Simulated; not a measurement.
# Ba2Mn4O6, r2SCAN: a self-consistent calculation at fixed positions

Program: an electronic-structure code (development build), plane waves with its own PAW datasets. The cell is strained, with displaced atoms. It was generated, and needn't be a real material.

## Input

Lengths are in Å, energies in eV and positions fractional. Keys for the starting density, mixing and convergence are left out.

```yaml
crystal:
  lattice:
    - [0.237683, 0.236009, 7.055116]
    - [0.029142, -4.297528, -0.145679]
    - [5.604818, 2.171323, 2.020084]
  atoms:
    - { symbol: Ba, position: [0.240658, 0.002813, 0.008715] }
    - { symbol: Ba, position: [0.744097, 0.040125, 0.007622] }
    - { symbol: Mn, position: [0.376378, 0.697779, 0.389969], spin: 4.5 }
    - { symbol: Mn, position: [0.88984, 0.712203, 0.420266], spin: 4.5 }
    - { symbol: Mn, position: [0.113118, 0.271023, 0.634046], spin: 4.5 }
    - { symbol: Mn, position: [0.572014, 0.312671, 0.633331], spin: 4.5 }
    - { symbol: O, position: [0.403976, 0.19799, 0.415945] }
    - { symbol: O, position: [0.877916, 0.25585, 0.457388] }
    - { symbol: O, position: [0.099026, 0.81953, 0.613983] }
    - { symbol: O, position: [0.602091, 0.843474, 0.627608] }
    - { symbol: O, position: [0.01502, 0.473244, 0.987849] }
    - { symbol: O, position: [0.496577, 0.444451, 0.004274] }
kpoints:
  mp_grid: { grid: [3, 5, 3], shift: [0.5, 0.5, 0.5] }
magnetization:
  spin_polarized: true
scf:
  occupations: { method: fermi_dirac }
hamiltonian:
  pseudopotentials: { kind: paw }
  xc: r2scan
basis:
  ecutwfc: 500
```

## Result

- Free energy: -30966.0333 eV per cell, -2580.5028 eV per atom (its zero depends on the PAW datasets)
- Energy extrapolated to zero smearing: -30966.0304 eV per cell
- Valence electrons: 116
- k-points at the start of the run: 23
- Spin: collinear
- Total spin moment of the cell: about -0.1 μB

Electrons near each atom are the smooth valence density's integral over a sphere (radii in Å: Ba 1.40, Mn 1.40, O 0.95). The spheres may overlap, only waves up to 11 Å⁻¹ are summed, and the values aren't ionic charges. The spin moments are the program's own, from other spheres that don't overlap.

| Atom | Electrons | Spin moment, μB |
|---|---|---|
| Ba 1 | 7.45 | 0.00 |
| Ba 2 | 7.45 | 0.00 |
| Mn 3 | 14.37 | 3.79 |
| Mn 4 | 14.32 | -3.86 |
| Mn 5 | 14.75 | -3.68 |
| Mn 6 | 14.53 | 3.89 |
| O 7 | 5.76 | 0.07 |
| O 8 | 5.70 | -0.07 |
| O 9 | 5.79 | -0.07 |
| O 10 | 5.73 | 0.06 |
| O 11 | 5.69 | -0.10 |
| O 12 | 5.69 | 0.10 |

Long-wave Fourier components of the smooth valence density, as its integral over the cell times exp(-iG·r), in electrons:

| h k l | d, Å | Re | Im |
|---|---|---|---|
| 1 0 0 | 6.577 | -1.54 | -3.60 |
| 0 0 1 | 5.550 | -32.3 | 7.91 |
| 1 0 1 | 5.278 | -1.06 | 1.36 |
| 0 1 0 | 4.024 | -5.94 | -5.21 |
| 0 1 -1 | 3.979 | -14.7 | -6.09 |
| 1 -1 1 | 3.738 | -1.65 | 7.26 |
| 1 0 -1 | 3.645 | 0.06 | -1.21 |
| 1 1 0 | 3.538 | 0.84 | 3.03 |
| 2 0 1 | 3.418 | 26.9 | -1.40 |
| 1 -1 0 | 3.336 | 1.65 | -3.38 |
| 2 0 0 | 3.288 | 17.0 | 0.89 |
| 1 1 -1 | 3.147 | 0.78 | 1.65 |
| 1 0 2 | 2.967 | 4.68 | 3.23 |
| 1 -1 2 | 2.908 | -2.97 | -10.1 |

This state isn't known to be the ground state.
